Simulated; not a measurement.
# Cu4Se2O10, PBE: a self-consistent calculation at fixed positions

Program: an electronic-structure code (development build), plane waves with its own PAW datasets. The cell is a known structure type with other elements put in, at an estimated volume. It was generated, and needn't be a real material.

## Input

Lengths are in Å, energies in eV and positions fractional. Keys for the starting density, mixing and convergence are left out.

```yaml
crystal:
  lattice:
    - [4.841486, 3.265032, 0.0]
    - [4.841486, -3.265032, 0.0]
    - [-0.618573, -3.265032, -6.669676]
  atoms:
    - { symbol: Cu, position: [0.5, 0.0, 0.0] }
    - { symbol: Cu, position: [0.0, 0.5, 0.0] }
    - { symbol: Cu, position: [0.8539, 0.0721, 0.7818] }
    - { symbol: Cu, position: [0.1461, 0.9279, 0.2182] }
    - { symbol: Se, position: [0.2867, 0.6024, 0.6843] }
    - { symbol: Se, position: [0.7133, 0.3976, 0.3157] }
    - { symbol: O, position: [0.4806, 0.7038, 0.7768] }
    - { symbol: O, position: [0.5194, 0.2962, 0.2232] }
    - { symbol: O, position: [0.8354, 0.2947, 0.5407] }
    - { symbol: O, position: [0.1646, 0.7053, 0.4593] }
    - { symbol: O, position: [0.1297, 0.1514, 0.9783] }
    - { symbol: O, position: [0.8703, 0.8486, 0.0217] }
    - { symbol: O, position: [0.4324, 0.301, 0.7502] }
    - { symbol: O, position: [0.9488, 0.3178, 0.2498] }
    - { symbol: O, position: [0.5676, 0.699, 0.2498] }
    - { symbol: O, position: [0.0512, 0.6822, 0.7502] }
kpoints:
  mp_grid: { grid: [4, 4, 3], shift: [0.0, 0.0, 0.5] }
magnetization:
  spin_polarized: false
scf:
  occupations: { method: fermi_dirac, width: 0.0317 }
  lower_state_search: "off"
hamiltonian:
  pseudopotentials: { kind: paw }
  xc: pbe
basis:
  ecutwfc: 420
```

## Result

- Free energy: -43092.1635 eV per cell, -2693.2602 eV per atom (its zero depends on the PAW datasets)
- Energy extrapolated to zero smearing: -43092.1484 eV per cell
- Valence electrons: 168
- k-points at the start of the run: 26
- Spin: not polarised

Electrons near each atom are the smooth valence density's integral over a sphere (radii in Å: Cu 1.40, Se 1.40, O 0.95). The spheres may overlap, only waves up to 11 Å⁻¹ are summed, and the values aren't ionic charges.

| Atom | Electrons |
|---|---|
| Cu 1 | 18.53 |
| Cu 2 | 18.53 |
| Cu 3 | 18.56 |
| Cu 4 | 18.56 |
| Se 5 | 20.63 |
| Se 6 | 20.63 |
| O 7 | 6.01 |
| O 8 | 6.01 |
| O 9 | 6.06 |
| O 10 | 6.06 |
| O 11 | 5.62 |
| O 12 | 5.62 |
| O 13 | 5.97 |
| O 14 | 5.97 |
| O 15 | 5.97 |
| O 16 | 5.97 |

Long-wave Fourier components of the smooth valence density, as its integral over the cell times exp(-iG·r), in electrons:

| h k l | d, Å | Re | Im |
|---|---|---|---|
| 0 0 1 | 6.670 | 33.1 | 0.00 |
| 0 1 0 | 5.104 | 1.35 | 0.00 |
| 1 0 -1 | 5.104 | 1.35 | 0.00 |
| 0 1 1 | 4.923 | 17.0 | 0.00 |
| 1 0 0 | 4.923 | 17.0 | 0.00 |
| 1 1 0 | 4.821 | 23.9 | 0.00 |
| 1 1 -1 | 4.090 | -5.67 | 0.00 |
| 1 1 1 | 3.746 | -75.9 | 0.00 |
| 0 1 -1 | 3.525 | 25.5 | 0.00 |
| 1 0 -2 | 3.525 | 25.5 | 0.00 |
| 1 0 1 | 3.350 | 9.21 | 0.00 |
| 0 1 2 | 3.350 | 9.21 | 0.00 |
| 0 0 2 | 3.335 | -23.4 | 0.00 |
| 1 -1 -1 | 3.265 | 36.4 | 0.00 |

This state isn't known to be the ground state.
